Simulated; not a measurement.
# Mg2Eu2, PBE +U: a self-consistent calculation at fixed positions

Program: an electronic-structure code (development build), plane waves with its own PAW datasets. The cell is a known structure type with other elements put in, at an estimated volume. It was generated, and needn't be a real material.

## Input

Lengths are in Å, energies in eV and positions fractional. Keys for the starting density, mixing and convergence are left out.

```yaml
crystal:
  lattice:
    - [4.01938935, 0.0, 0.0]
    - [0.0, 8.03877869, 0.0]
    - [0.0, 0.0, 4.01938935]
  atoms:
    - { symbol: Mg, position: [0.0, 0.0, 0.0], spin: 0.0 }
    - { symbol: Mg, position: [0.0, 0.5, 0.0], spin: 0.0 }
    - { symbol: Eu, position: [0.5, 0.25, 0.5], spin: 7.0 }
    - { symbol: Eu, position: [0.5, 0.75, 0.5], spin: -7.0 }
kpoints:
  mp_grid: { grid: [5, 3, 5], shift: [0.5, 0.0, 0.5] }
magnetization:
  spin_polarized: true
scf:
  occupations: { method: fermi_dirac }
hamiltonian:
  pseudopotentials: { kind: paw }
  xc: pbe
  hubbard:
    projectors: all-electron-ortho-atomic
    sites: [{ species: Eu, l: f, u_eff: 4.34 }]
basis:
  ecutwfc: 420
```

## Result

- Free energy: -21380.5314 eV per cell, -5345.1329 eV per atom (its zero depends on the PAW datasets)
- Energy extrapolated to zero smearing: -21380.4794 eV per cell
- Valence electrons: 54
- k-points at the start of the run: 12
- Spin: collinear
- Total spin moment of the cell: about 0.0 μB

Electrons near each atom are the smooth valence density's integral over a sphere (radii in Å: Mg 1.40, Eu 1.40). The spheres may overlap, only waves up to 11 Å⁻¹ are summed, and the values aren't ionic charges. The spin moments are the program's own, from other spheres that don't overlap.

| Atom | Electrons | Spin moment, μB |
|---|---|---|
| Mg 1 | 8.84 | 0.00 |
| Mg 2 | 8.84 | 0.00 |
| Eu 3 | 14.82 | 7.01 |
| Eu 4 | 14.82 | -7.01 |

Long-wave Fourier components of the smooth valence density, as its integral over the cell times exp(-iG·r), in electrons:

| h k l | d, Å | Re | Im |
|---|---|---|---|
| 0 0 1 | 4.019 | -8.05 | 0.00 |
| 1 0 0 | 4.019 | -8.05 | 0.00 |
| 0 2 0 | 4.019 | -8.06 | 0.00 |
| 1 0 1 | 2.842 | 32.4 | 0.00 |
| 1 0 -1 | 2.842 | 32.4 | 0.00 |
| 0 2 1 | 2.842 | 32.4 | 0.00 |
| 0 2 -1 | 2.842 | 32.4 | 0.00 |
| 1 2 0 | 2.842 | 32.4 | 0.00 |
| 1 -2 0 | 2.842 | 32.4 | 0.00 |
| 1 2 1 | 2.321 | -2.70 | 0.00 |
| 1 2 -1 | 2.321 | -2.70 | 0.00 |
| 1 -2 1 | 2.321 | -2.70 | 0.00 |
| 1 -2 -1 | 2.321 | -2.70 | 0.00 |
| 0 0 2 | 2.010 | 23.8 | 0.00 |

This state isn't known to be the ground state.
